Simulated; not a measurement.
# Nb3CsO10Sr2, r2SCAN: a self-consistent calculation at fixed positions

Program: an electronic-structure code (development build), plane waves with its own PAW datasets. The cell is strained, with displaced atoms. It was generated, and needn't be a real material.

## Input

Lengths are in Å, energies in eV and positions fractional. Keys for the starting density, mixing and convergence are left out.

```yaml
crystal:
  lattice:
    - [3.96363843, 0.05422569, 0.01113815]
    - [0.05422569, 3.98408962, -0.03126205]
    - [0.04393466, -0.12331376, 15.796348]
  atoms:
    - { symbol: Nb, position: [0.01234431, 0.00309925, 0.27991287] }
    - { symbol: Nb, position: [0.99955567, 0.99429676, 0.71220005] }
    - { symbol: Cs, position: [0.51020179, 0.48280291, 0.4973149] }
    - { symbol: Nb, position: [0.97212574, 0.984528, 0.00076311] }
    - { symbol: O, position: [0.98035164, 0.97746295, 0.12820615] }
    - { symbol: O, position: [0.02135772, 0.00467564, 0.87439935] }
    - { symbol: O, position: [0.00269829, 0.50009922, 0.00719514] }
    - { symbol: O, position: [0.49887518, 0.00665295, 0.99784323] }
    - { symbol: Sr, position: [0.51014261, 0.4770479, 0.14710688] }
    - { symbol: Sr, position: [0.5080284, 0.49799315, 0.85841046] }
    - { symbol: O, position: [0.00096315, 0.00166305, 0.39349405] }
    - { symbol: O, position: [0.99849953, 0.99781283, 0.61345604] }
    - { symbol: O, position: [0.98525838, 0.50345512, 0.25548645] }
    - { symbol: O, position: [0.50231158, 0.0236989, 0.25752068] }
    - { symbol: O, position: [0.0002792, 0.46991378, 0.74333656] }
    - { symbol: O, position: [0.49200549, 0.00560449, 0.7445591] }
kpoints:
  mp_grid: { grid: [5, 5, 2], shift: [0.0, 0.5, 0.5] }
magnetization:
  spin_polarized: false
scf:
  occupations: { method: fermi_dirac }
  lower_state_search: "off"
hamiltonian:
  pseudopotentials: { kind: paw }
  xc: r2scan
basis:
  ecutwfc: 500
```

## Result

- Free energy: -32194.2737 eV per cell, -2012.1421 eV per atom (its zero depends on the PAW datasets)
- Energy extrapolated to zero smearing: -32194.2737 eV per cell
- Valence electrons: 128
- k-points at the start of the run: 25
- Spin: not polarised

Electrons near each atom are the smooth valence density's integral over a sphere (radii in Å: Nb 1.40, Cs 1.40, O 0.95, Sr 1.40). The spheres may overlap, only waves up to 11 Å⁻¹ are summed, and the values aren't ionic charges.

| Atom | Electrons |
|---|---|
| Nb 1 | 11.96 |
| Nb 2 | 12.85 |
| Cs 3 | 6.68 |
| Nb 4 | 12.03 |
| O 5 | 5.72 |
| O 6 | 5.70 |
| O 7 | 5.80 |
| O 8 | 5.82 |
| Sr 9 | 8.03 |
| Sr 10 | 7.99 |
| O 11 | 5.72 |
| O 12 | 6.06 |
| O 13 | 5.78 |
| O 14 | 5.79 |
| O 15 | 5.77 |
| O 16 | 5.77 |

Long-wave Fourier components of the smooth valence density, as the integral over the cell of the density times exp(-iG·r), in electrons:

| h k l | d, Å | Re | Im |
|---|---|---|---|
| 0 0 1 | 15.795 | 20.7 | -0.57 |
| 0 0 2 | 7.897 | -15.9 | -1.08 |
| 0 0 3 | 5.265 | 13.2 | 0.26 |
| 0 1 0 | 3.983 | 29.4 | -1.96 |
| 1 0 0 | 3.962 | 29.1 | 1.98 |
| 0 0 4 | 3.949 | 24.0 | 2.49 |
| 0 1 -1 | 3.876 | 1.09 | 0.30 |
| 1 0 1 | 3.849 | 2.18 | 1.43 |
| 0 1 1 | 3.847 | 1.08 | 1.60 |
| 1 0 -1 | 3.838 | -0.13 | 1.59 |
| 0 1 -2 | 3.579 | -6.50 | 2.27 |
| 1 0 2 | 3.550 | -4.43 | -0.28 |
| 0 1 2 | 3.534 | -5.50 | 1.72 |
| 1 0 -2 | 3.533 | -7.61 | 3.46 |

This state isn't known to be the ground state.
